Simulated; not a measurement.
# Pr2H8Rb4, r2SCAN: a self-consistent calculation at fixed positions

Program: an electronic-structure code (development build), plane waves with its own PAW datasets. The cell is a known structure type with other elements put in, at an estimated volume. It was generated, and needn't be a real material.

## Input

Lengths are in Å, energies in eV and positions fractional. Keys for the starting density, mixing and convergence are left out.

```yaml
crystal:
  lattice:
    - [6.014817, 0.0, 0.0]
    - [0.0, 6.014817, 0.0]
    - [0.0, 0.0, 8.768812]
  atoms:
    - { symbol: Pr, position: [0.0, 0.0, 0.0] }
    - { symbol: Pr, position: [0.5, 0.5, 0.5] }
    - { symbol: H, position: [0.2023, 0.2023, 0.0] }
    - { symbol: H, position: [0.2977, 0.7023, 0.5] }
    - { symbol: H, position: [0.7977, 0.7977, 0.0] }
    - { symbol: H, position: [0.7023, 0.2977, 0.5] }
    - { symbol: H, position: [0.0, 0.0, 0.1971] }
    - { symbol: H, position: [0.5, 0.5, 0.6971] }
    - { symbol: H, position: [0.5, 0.5, 0.3029] }
    - { symbol: H, position: [0.0, 0.0, 0.8029] }
    - { symbol: Rb, position: [0.0, 0.5, 0.25] }
    - { symbol: Rb, position: [0.0, 0.5, 0.75] }
    - { symbol: Rb, position: [0.5, 0.0, 0.25] }
    - { symbol: Rb, position: [0.5, 0.0, 0.75] }
kpoints:
  mp_grid: { grid: [3, 3, 2], shift: [0.0, 0.0, 0.5] }
magnetization:
  spin_polarized: false
scf:
  occupations: { method: fermi_dirac, width: 0.0744 }
  lower_state_search: standard
hamiltonian:
  pseudopotentials: { kind: paw }
  xc: r2scan
basis:
  ecutwfc: 500
```

## Result

- Free energy: -27124.5583 eV per cell, -1937.4685 eV per atom (its zero depends on the PAW datasets)
- Energy extrapolated to zero smearing: -27124.3694 eV per cell
- Valence electrons: 70
- k-points at the start of the run: 3
- Spin: not polarised

Electrons near each atom are the smooth valence density's integral over a sphere (radii in Å: Pr 1.40, H 0.66, Rb 1.40). The spheres may overlap, only waves up to 11 Å⁻¹ are summed, and the values aren't ionic charges.

| Atom | Electrons |
|---|---|
| Pr 1 | 11.08 |
| Pr 2 | 11.08 |
| H 3 | 0.78 |
| H 4 | 0.78 |
| H 5 | 0.78 |
| H 6 | 0.78 |
| H 7 | 0.78 |
| H 8 | 0.78 |
| H 9 | 0.78 |
| H 10 | 0.78 |
| Rb 11 | 7.47 |
| Rb 12 | 7.47 |
| Rb 13 | 7.47 |
| Rb 14 | 7.47 |

Long-wave Fourier components of the smooth valence density, as its integral over the cell times exp(-iG·r), in electrons:

| h k l | d, Å | Re | Im |
|---|---|---|---|
| 0 1 1 | 4.960 | 20.4 | 0.00 |
| 0 1 -1 | 4.960 | 20.4 | 0.00 |
| 1 0 1 | 4.960 | 20.4 | 0.00 |
| 1 0 -1 | 4.960 | 20.4 | 0.00 |
| 0 0 2 | 4.384 | -5.99 | 0.00 |
| 1 1 0 | 4.253 | -2.53 | 0.00 |
| 1 -1 0 | 4.253 | -2.53 | 0.00 |
| 1 1 1 | 3.827 | -3.43 | 0.00 |
| 1 1 -1 | 3.827 | -3.43 | 0.00 |
| 1 -1 1 | 3.827 | 3.43 | 0.00 |
| 1 -1 -1 | 3.827 | 3.43 | 0.00 |
| 1 1 2 | 3.053 | 26.2 | 0.00 |
| 1 1 -2 | 3.053 | 26.2 | 0.00 |
| 1 -1 2 | 3.053 | 26.2 | 0.00 |

This state isn't known to be the ground state.
